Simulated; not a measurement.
# RbBr, Hartree-Fock: a self-consistent calculation at fixed positions

Program: an electronic-structure code (development build), plane waves with its own PAW datasets. The cell is a known structure type with other elements put in, then strained and with its atoms displaced. It was generated, and needn't be a real material.

## Input

Lengths are in Å, energies in eV and positions fractional. Keys for the starting density, mixing and convergence are left out.

```yaml
crystal:
  lattice:
    - [-0.00304, 3.085264, 3.091209]
    - [3.185898, 0.001108, 3.087061]
    - [3.198597, 3.093816, -0.011592]
  atoms:
    - { symbol: Rb, position: [0.99484, 0.997817, 0.995747] }
    - { symbol: Br, position: [0.493123, 0.501175, 0.495339] }
kpoints:
  mp_grid: { grid: [3, 3, 3], shift: [0, 0, 0] }
magnetization:
  spin_polarized: false
scf:
  occupations: { method: fermi_dirac }
hamiltonian:
  pseudopotentials: { kind: paw }
  xc: hf
basis:
  ecutwfc: 420
```

## Result

The hybrid ran on the mesh above. Its free energy and density were then corrected to a 5×5×5 mesh, by adding the change that a PBE run showed between the two meshes.

- Free energy: -5974.3869 eV per cell, -2987.1934 eV per atom (its zero depends on the PAW datasets)
- Valence electrons: 16
- k-points at the start of the run: 14
- Spin: not polarised

Electrons near each atom are the smooth valence density's integral over a sphere (radii in Å: Rb 1.40, Br 1.40). The spheres may overlap, only waves up to 11 Å⁻¹ are summed, and the values aren't ionic charges.

| Atom | Electrons |
|---|---|
| Rb 1 | 7.54 |
| Br 2 | 6.27 |

Long-wave Fourier components of the smooth valence density, as its integral over the cell times exp(-iG·r), in electrons:

| h k l | d, Å | Re | Im |
|---|---|---|---|
| 0 0 1 | 3.621 | 1.19 | 0.02 |
| 1 0 0 | 3.607 | 1.20 | 0.00 |
| 1 1 1 | 3.603 | 1.19 | 0.12 |
| 0 1 0 | 3.602 | 1.20 | 0.10 |
| 0 1 1 | 3.194 | 7.83 | 0.26 |
| 1 1 0 | 3.095 | 7.49 | 0.31 |
| 1 0 1 | 3.089 | 7.45 | 0.48 |
| 1 0 -1 | 2.228 | 3.70 | 0.03 |
| 1 1 2 | 2.224 | 3.66 | 0.36 |
| 1 2 1 | 2.217 | 3.64 | 0.28 |
| 1 -1 0 | 2.217 | 3.64 | 0.11 |
| 0 1 -1 | 2.189 | 3.50 | -0.07 |
| 2 1 1 | 2.184 | 3.46 | 0.37 |
| 0 1 2 | 1.919 | 1.08 | 0.08 |

This state isn't known to be the ground state.
